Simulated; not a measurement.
# Ca2In4P4, LDA: a self-consistent calculation at fixed positions

Program: an electronic-structure code (development build), plane waves with its own PAW datasets. The cell is strained, with displaced atoms. It was generated, and needn't be a real material.

## Input

Lengths are in Å, energies in eV and positions fractional. Keys for the starting density, mixing and convergence are left out.

```yaml
crystal:
  lattice:
    - [2.011441, 3.47572, -0.001045]
    - [-2.010453, 3.475149, 0.000601]
    - [-0.007125, -0.00111, 17.377786]
  atoms:
    - { symbol: Ca, position: [0.060885, 0.968006, 0.504718] }
    - { symbol: Ca, position: [0.060122, 0.989248, 0.004939] }
    - { symbol: In, position: [0.668293, 0.629448, 0.323584] }
    - { symbol: In, position: [0.322148, 0.300735, 0.838725] }
    - { symbol: In, position: [0.648955, 0.600368, 0.172643] }
    - { symbol: In, position: [0.34252, 0.318733, 0.672777] }
    - { symbol: P, position: [0.334158, 0.3383, 0.390702] }
    - { symbol: P, position: [0.681496, 0.657178, 0.890368] }
    - { symbol: P, position: [0.331871, 0.343472, 0.100004] }
    - { symbol: P, position: [0.630606, 0.699062, 0.602615] }
kpoints:
  mp_grid: { grid: [5, 5, 1], shift: [0.5, 0.5, 0.5] }
magnetization:
  spin_polarized: false
scf:
  occupations: { method: fermi_dirac }
  lower_state_search: "off"
hamiltonian:
  pseudopotentials: { kind: paw }
  xc: lda
basis:
  ecutwfc: 420
```

## Result

- Free energy: -28283.0962 eV per cell, -2828.3096 eV per atom (its zero depends on the PAW datasets)
- Energy extrapolated to zero smearing: -28283.0954 eV per cell
- Valence electrons: 92
- k-points at the start of the run: 13
- Spin: not polarised

Electrons near each atom are the smooth valence density's integral over a sphere (radii in Å: Ca 1.40, In 1.40, P 1.39). The spheres may overlap, only waves up to 11 Å⁻¹ are summed, and the values aren't ionic charges.

| Atom | Electrons |
|---|---|
| Ca 1 | 8.51 |
| Ca 2 | 8.51 |
| In 3 | 11.61 |
| In 4 | 11.67 |
| In 5 | 11.62 |
| In 6 | 11.53 |
| P 7 | 4.52 |
| P 8 | 4.66 |
| P 9 | 4.61 |
| P 10 | 4.58 |

Long-wave Fourier components of the smooth valence density, as the integral over the cell of the density times exp(-iG·r), in electrons:

| h k l | d, Å | Re | Im |
|---|---|---|---|
| 0 0 1 | 17.378 | 1.10 | -0.52 |
| 0 0 2 | 8.689 | -3.57 | -0.35 |
| 0 0 3 | 5.793 | 0.07 | 2.91 |
| 0 0 4 | 4.344 | -12.2 | -1.86 |
| 1 0 0 | 3.482 | -11.1 | -5.42 |
| 0 1 0 | 3.481 | -11.3 | -2.58 |
| 0 0 5 | 3.476 | -3.30 | -2.42 |
| 1 1 0 | 3.475 | -5.70 | -6.38 |
| 1 0 -1 | 3.414 | -20.0 | -1.30 |
| 0 1 1 | 3.413 | 17.5 | 3.85 |
| 1 0 1 | 3.413 | 20.5 | 0.12 |
| 0 1 -1 | 3.413 | -19.1 | -8.27 |
| 1 1 -1 | 3.408 | 20.5 | 5.85 |
| 1 1 1 | 3.408 | -21.0 | -8.06 |

This state isn't known to be the ground state.
